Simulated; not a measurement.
# C4H6, PBE: a self-consistent calculation at fixed positions

Program: an electronic-structure code (development build), plane waves with its own PAW datasets. The cell matches entry 2101248 of the Crystallography Open Database, at 1.024 times its volume per atom.

## Input

Lengths are in Å, energies in eV and positions fractional. Keys for the starting density, mixing and convergence are left out.

```yaml
crystal:
  lattice:
    - [3.608315, 3.253677, 0.0]
    - [3.608315, -3.253677, 0.0]
    - [0.788197, 0.0, -4.034808]
  atoms:
    - { symbol: C, position: [0.0787, 0.0787, 0.9161] }
    - { symbol: C, position: [0.9213, 0.9213, 0.0839] }
    - { symbol: C, position: [0.2732, 0.2732, 0.719] }
    - { symbol: C, position: [0.7268, 0.7268, 0.281] }
    - { symbol: H, position: [0.27, 0.27, 0.4525] }
    - { symbol: H, position: [0.73, 0.73, 0.5475] }
    - { symbol: H, position: [0.4854, 0.217, 0.7719] }
    - { symbol: H, position: [0.783, 0.5146, 0.2281] }
    - { symbol: H, position: [0.5146, 0.783, 0.2281] }
    - { symbol: H, position: [0.217, 0.4854, 0.7719] }
kpoints:
  mp_grid: { grid: [4, 4, 5], shift: [0.5, 0.5, 0.0] }
magnetization:
  spin_polarized: false
scf:
  occupations: { method: fermi_dirac, width: 0.029 }
  lower_state_search: "off"
hamiltonian:
  pseudopotentials: { kind: paw }
  xc: pbe
basis:
  ecutwfc: 420
```

## Result

- Free energy: -1098.4635 eV per cell, -109.8463 eV per atom (its zero depends on the PAW datasets)
- Energy extrapolated to zero smearing: -1098.4635 eV per cell
- Valence electrons: 22
- k-points at the start of the run: 26
- Spin: not polarised

Electrons near each atom are the smooth valence density's integral over a sphere (radii in Å: C 1.06, H 0.66). The spheres may overlap, only waves up to 11 Å⁻¹ are summed, and the values aren't ionic charges.

| Atom | Electrons |
|---|---|
| C 1 | 4.58 |
| C 2 | 4.58 |
| C 3 | 4.67 |
| C 4 | 4.67 |
| H 5 | 0.86 |
| H 6 | 0.86 |
| H 7 | 0.88 |
| H 8 | 0.88 |
| H 9 | 0.88 |
| H 10 | 0.88 |

Long-wave Fourier components of the smooth valence density, as its integral over the cell times exp(-iG·r), in electrons:

| h k l | d, Å | Re | Im |
|---|---|---|---|
| 0 1 0 | 4.792 | 3.28 | 0.00 |
| 1 0 0 | 4.792 | 3.28 | 0.00 |
| 0 0 1 | 4.035 | 2.88 | 0.00 |
| 1 1 0 | 3.541 | -4.34 | 0.00 |
| 1 0 1 | 3.305 | 11.4 | 0.00 |
| 0 1 1 | 3.305 | 11.4 | 0.00 |
| 1 -1 0 | 3.254 | 11.3 | 0.00 |
| 1 1 1 | 2.958 | 2.39 | 0.00 |
| 1 0 -1 | 2.906 | -2.87 | 0.00 |
| 0 1 -1 | 2.906 | -2.87 | 0.00 |
| 1 -1 1 | 2.533 | 1.39 | 0.00 |
| 1 -1 -1 | 2.533 | 1.39 | 0.00 |
| 1 1 -1 | 2.440 | 5.28 | 0.00 |
| 0 2 0 | 2.396 | -2.34 | 0.00 |

This state isn't known to be the ground state.
